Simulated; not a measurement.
# Bi4Pt2O8, r2SCAN: a self-consistent calculation at fixed positions

Program: an electronic-structure code (development build), plane waves with its own PAW datasets. The cell is a known structure type with other elements put in, at an estimated volume. It was generated, and needn't be a real material.

## Input

Lengths are in Å, energies in eV and positions fractional. Keys for the starting density, mixing and convergence are left out.

```yaml
crystal:
  lattice:
    - [0.0, 0.0, 5.871802]
    - [4.284359, -4.284359, 2.935901]
    - [4.284359, 4.284359, -2.935901]
  atoms:
    - { symbol: Bi, position: [0.3222, 0.8556, 0.5] }
    - { symbol: Bi, position: [0.1778, 0.5, 0.8556] }
    - { symbol: Bi, position: [0.6778, 0.1444, 0.5] }
    - { symbol: Bi, position: [0.8222, 0.5, 0.1444] }
    - { symbol: Pt, position: [0.1699, 0.0, 0.0] }
    - { symbol: Pt, position: [0.6699, 0.0, 0.0] }
    - { symbol: O, position: [0.248, 0.112, 0.308] }
    - { symbol: O, position: [0.36, 0.692, 0.112] }
    - { symbol: O, position: [0.052, 0.888, 0.692] }
    - { symbol: O, position: [0.94, 0.308, 0.888] }
    - { symbol: O, position: [0.748, 0.692, 0.888] }
    - { symbol: O, position: [0.86, 0.888, 0.308] }
    - { symbol: O, position: [0.552, 0.308, 0.112] }
    - { symbol: O, position: [0.44, 0.112, 0.692] }
kpoints:
  mp_grid: { grid: [4, 3, 3], shift: [0.0, 0.5, 0.5] }
magnetization:
  spin_polarized: false
scf:
  occupations: { method: fermi_dirac }
  lower_state_search: "off"
hamiltonian:
  pseudopotentials: { kind: paw }
  xc: r2scan
basis:
  ecutwfc: 500
```

## Result

- Free energy: -79257.6901 eV per cell, -5661.2636 eV per atom (its zero depends on the PAW datasets)
- Energy extrapolated to zero smearing: -79257.6382 eV per cell
- Valence electrons: 144
- k-points at the start of the run: 14
- Spin: not polarised

Electrons near each atom are the smooth valence density's integral over a sphere (radii in Å: Bi 1.40, Pt 1.40, O 0.95). The spheres may overlap, only waves up to 11 Å⁻¹ are summed, and the values aren't ionic charges.

| Atom | Electrons |
|---|---|
| Bi 1 | 12.77 |
| Bi 2 | 12.77 |
| Bi 3 | 12.77 |
| Bi 4 | 12.77 |
| Pt 5 | 17.50 |
| Pt 6 | 17.50 |
| O 7 | 5.74 |
| O 8 | 5.74 |
| O 9 | 5.74 |
| O 10 | 5.74 |
| O 11 | 5.74 |
| O 12 | 5.74 |
| O 13 | 5.74 |
| O 14 | 5.74 |

Long-wave Fourier components of the smooth valence density, as its integral over the cell times exp(-iG·r), in electrons:

| h k l | d, Å | Re | Im |
|---|---|---|---|
| 0 0 1 | 6.059 | 31.1 | 0.00 |
| 0 1 0 | 6.059 | 31.1 | 0.00 |
| 0 1 1 | 4.284 | -9.34 | 0.00 |
| 0 1 -1 | 4.284 | -9.34 | 0.00 |
| 1 0 1 | 3.209 | 16.8 | 9.73 |
| 1 -1 0 | 3.209 | -16.8 | -9.73 |
| 1 1 1 | 3.209 | -16.8 | -9.73 |
| 1 -1 -1 | 3.209 | 16.8 | 9.73 |
| 1 0 -2 | 3.209 | -16.8 | -9.73 |
| 1 1 -2 | 3.209 | 16.8 | 9.73 |
| 1 2 0 | 3.209 | 16.8 | 9.73 |
| 1 2 -1 | 3.209 | -16.8 | -9.73 |
| 0 0 2 | 3.030 | 23.2 | 0.00 |
| 0 2 0 | 3.030 | 23.2 | 0.00 |

This state isn't known to be the ground state.
